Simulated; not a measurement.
# Sc2O4H2, r2SCAN50: a self-consistent calculation at fixed positions

Program: an electronic-structure code (development build), plane waves with its own PAW datasets. The cell is a known structure type with other elements put in, at an estimated volume. It was generated, and needn't be a real material.

## Input

Lengths are in Å, energies in eV and positions fractional. Keys for the starting density, mixing and convergence are left out.

```yaml
crystal:
  lattice:
    - [5.233562, 0.0, 0.0]
    - [0.0, 4.62646, 0.0]
    - [0.0, 0.0, 3.223883]
  atoms:
    - { symbol: Sc, position: [0.0, 0.2617, 0.0] }
    - { symbol: Sc, position: [0.5, 0.7383, 0.5] }
    - { symbol: O, position: [0.3788, 0.4814, 0.0] }
    - { symbol: O, position: [0.8788, 0.5186, 0.5] }
    - { symbol: O, position: [0.6708, 0.0142, 0.0] }
    - { symbol: O, position: [0.1708, 0.9858, 0.5] }
    - { symbol: H, position: [0.5275, 0.211, 0.0] }
    - { symbol: H, position: [0.0275, 0.789, 0.5] }
kpoints:
  mp_grid: { grid: [2, 3, 4], shift: [0, 0, 0] }
magnetization:
  spin_polarized: false
scf:
  occupations: { method: gaussian, width: 0.1052 }
hamiltonian:
  pseudopotentials: { kind: paw }
  xc: r2scan50
basis:
  ecutwfc: 500
```

## Result

The hybrid ran on the mesh above. Its free energy and density were then corrected to a 4×4×6 mesh, by adding the change that an r2SCAN run showed between the two meshes.

- Free energy: -6593.5546 eV per cell, -824.1943 eV per atom (its zero depends on the PAW datasets)
- Valence electrons: 48
- k-points at the start of the run: 12
- Spin: not polarised

Electrons near each atom are the smooth valence density's integral over a sphere (radii in Å: Sc 1.40, O 0.95, H 0.66). The spheres may overlap, only waves up to 11 Å⁻¹ are summed, and the values aren't ionic charges.

| Atom | Electrons |
|---|---|
| Sc 1 | 9.68 |
| Sc 2 | 9.68 |
| O 3 | 5.81 |
| O 4 | 5.81 |
| O 5 | 5.86 |
| O 6 | 5.86 |
| H 7 | 0.70 |
| H 8 | 0.70 |

Long-wave Fourier components of the smooth valence density, as the integral over the cell of the density times exp(-iG·r), in electrons:

| h k l | d, Å | Re | Im |
|---|---|---|---|
| 0 1 0 | 4.627 | -0.93 | 0.00 |
| 1 1 0 | 3.466 | 0.18 | -11.4 |
| 1 -1 0 | 3.466 | -0.18 | 11.4 |
| 1 0 1 | 2.745 | 0.17 | 1.75 |
| 1 0 -1 | 2.745 | 0.17 | 1.75 |
| 0 1 1 | 2.645 | 0.00 | -13.6 |
| 0 1 -1 | 2.645 | 0.00 | -13.6 |
| 2 0 0 | 2.617 | 7.60 | 1.05 |
| 1 1 1 | 2.361 | 0.95 | 11.8 |
| 1 1 -1 | 2.361 | 0.95 | 11.8 |
| 1 -1 1 | 2.361 | 0.95 | 11.8 |
| 1 -1 -1 | 2.361 | 0.95 | 11.8 |
| 0 2 0 | 2.313 | 4.26 | 0.00 |
| 2 1 0 | 2.278 | -4.84 | -13.3 |

This state isn't known to be the ground state.
